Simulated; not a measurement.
# S, r2SCAN: a self-consistent calculation at fixed positions

Program: an electronic-structure code (development build), plane waves with its own PAW datasets. The system is an isolated atom, molecule or cluster in a periodic box.

## Input

Lengths are in Å, energies in eV and positions fractional. Keys for the starting density, mixing and convergence are left out.

```yaml
crystal:
  lattice:
    - [9.08888, 0.0, 0.0]
    - [0.0, 9.633127, 0.0]
    - [0.0, 0.0, 10.165854]
  atoms:
    - { symbol: S, position: [0.857763, 0.121065, 0.67679] }
kpoints:
  mp_grid: { grid: [1, 1, 1], shift: [0.0, 0.0, 0.0] }
magnetization:
  spin_polarized: false
scf:
  occupations: { method: fermi_dirac }
  lower_state_search: "off"
hamiltonian:
  pseudopotentials: { kind: paw }
  xc: r2scan
basis:
  ecutwfc: 500
```

## Result

- Free energy: -901.7071 eV per cell, -901.7071 eV per atom (its zero depends on the PAW datasets)
- Energy extrapolated to zero smearing: -901.5161 eV per cell
- Valence electrons: 6
- k-points at the start of the run: 1
- Spin: not polarised

Electrons near each atom are the smooth valence density's integral over a sphere (radii in Å: S 1.32). The spheres may overlap, only waves up to 11 Å⁻¹ are summed, and the values aren't ionic charges.

| Atom | Electrons |
|---|---|
| S 1 | 4.69 |

Long-wave Fourier components of the smooth valence density, as its integral over the cell times exp(-iG·r), in electrons:

| h k l | d, Å | Re | Im |
|---|---|---|---|
| 0 0 1 | 10.166 | -2.46 | 4.96 |
| 0 1 0 | 9.633 | 3.97 | -3.78 |
| 1 0 0 | 9.089 | 3.40 | 4.23 |
| 0 1 1 | 6.992 | 1.50 | 4.84 |
| 0 1 -1 | 6.992 | -4.76 | -1.74 |
| 1 0 1 | 6.776 | -4.90 | 1.08 |
| 1 0 -1 | 6.776 | 2.11 | -4.55 |
| 1 1 0 | 6.611 | 4.92 | 0.66 |
| 1 -1 0 | 6.611 | -0.41 | 4.95 |
| 1 1 1 | 5.542 | -2.57 | 3.81 |
| 1 1 -1 | 5.542 | -1.48 | -4.35 |
| 1 -1 1 | 5.542 | -3.93 | -2.38 |
| 1 -1 -1 | 5.542 | 4.27 | -1.69 |
| 0 0 2 | 5.083 | -2.65 | -3.48 |

This state isn't known to be the ground state.
